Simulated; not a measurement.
# CaMg2Sb2, a composed functional with spin-orbit coupling: a self-consistent calculation at fixed positions

Program: an electronic-structure code (development build), plane waves with its own PAW datasets. The cell matches entry 7221200 of the Crystallography Open Database, at 0.975 times its volume per atom.

## Input

Lengths are in Å, energies in eV and positions fractional. Keys for the starting density, mixing and convergence are left out.

```yaml
crystal:
  lattice:
    - [4.620868, 0.0, 0.0]
    - [-2.310434, 4.00179, 0.0]
    - [0.0, 0.0, 7.516347]
  atoms:
    - { symbol: Ca, position: [0.0, 0.0, 0.0] }
    - { symbol: Mg, position: [0.3333, 0.6667, 0.6315] }
    - { symbol: Mg, position: [0.6667, 0.3333, 0.3685] }
    - { symbol: Sb, position: [0.3333, 0.6667, 0.246] }
    - { symbol: Sb, position: [0.6667, 0.3333, 0.754] }
kpoints:
  mp_grid: { grid: [3, 3, 1], shift: [0, 0, 0] }
magnetization:
  noncollinear: true
  spin_orbit: true
scf:
  occupations: { method: gaussian, width: 0.231 }
hamiltonian:
  pseudopotentials: { kind: paw_fr }
  xc:
    exchange: pbe
    correlation: pbe
    exx: { coeff: 0.224, omega: 0.137 }
basis:
  ecutwfc: 420
```

## Result

The hybrid ran on the mesh above. Its free energy and density were then corrected to a 5×5×3 mesh, by adding the change that a PBE run showed between the two meshes.

- Free energy: -18643.2566 eV per cell, -3728.6513 eV per atom (its zero depends on the PAW datasets)
- Valence electrons: 60
- k-points at the start of the run: 4
- Spin: spinor wavefunctions, with every site's spin moment under 0.01 μB

Electrons near each atom are the smooth valence density's integral over a sphere (radii in Å: Ca 1.40, Mg 1.40, Sb 1.40). The spheres may overlap, only waves up to 11 Å⁻¹ are summed, and the values aren't ionic charges.

| Atom | Electrons |
|---|---|
| Ca 1 | 8.36 |
| Mg 2 | 8.91 |
| Mg 3 | 8.91 |
| Sb 4 | 13.30 |
| Sb 5 | 13.30 |

Long-wave Fourier components of the smooth valence density, as its integral over the cell times exp(-iG·r), in electrons:

| h k l | d, Å | Re | Im |
|---|---|---|---|
| 0 0 1 | 7.516 | -3.03 | 0.00 |
| 1 0 0 | 4.002 | -12.1 | 0.00 |
| 0 1 0 | 4.002 | -12.1 | 0.00 |
| 1 -1 0 | 4.002 | -12.1 | 0.00 |
| 0 0 2 | 3.758 | -15.8 | 0.00 |
| 1 0 1 | 3.532 | 3.18 | 0.00 |
| 1 0 -1 | 3.532 | 19.1 | 0.00 |
| 0 1 1 | 3.532 | 19.1 | 0.00 |
| 0 1 -1 | 3.532 | 3.18 | 0.00 |
| 1 -1 1 | 3.532 | 19.1 | 0.00 |
| 1 -1 -1 | 3.532 | 3.19 | 0.00 |
| 0 1 2 | 2.740 | 26.3 | 0.00 |
| 0 1 -2 | 2.740 | 1.48 | 0.00 |
| 1 0 2 | 2.740 | 1.48 | 0.00 |

This state isn't known to be the ground state.
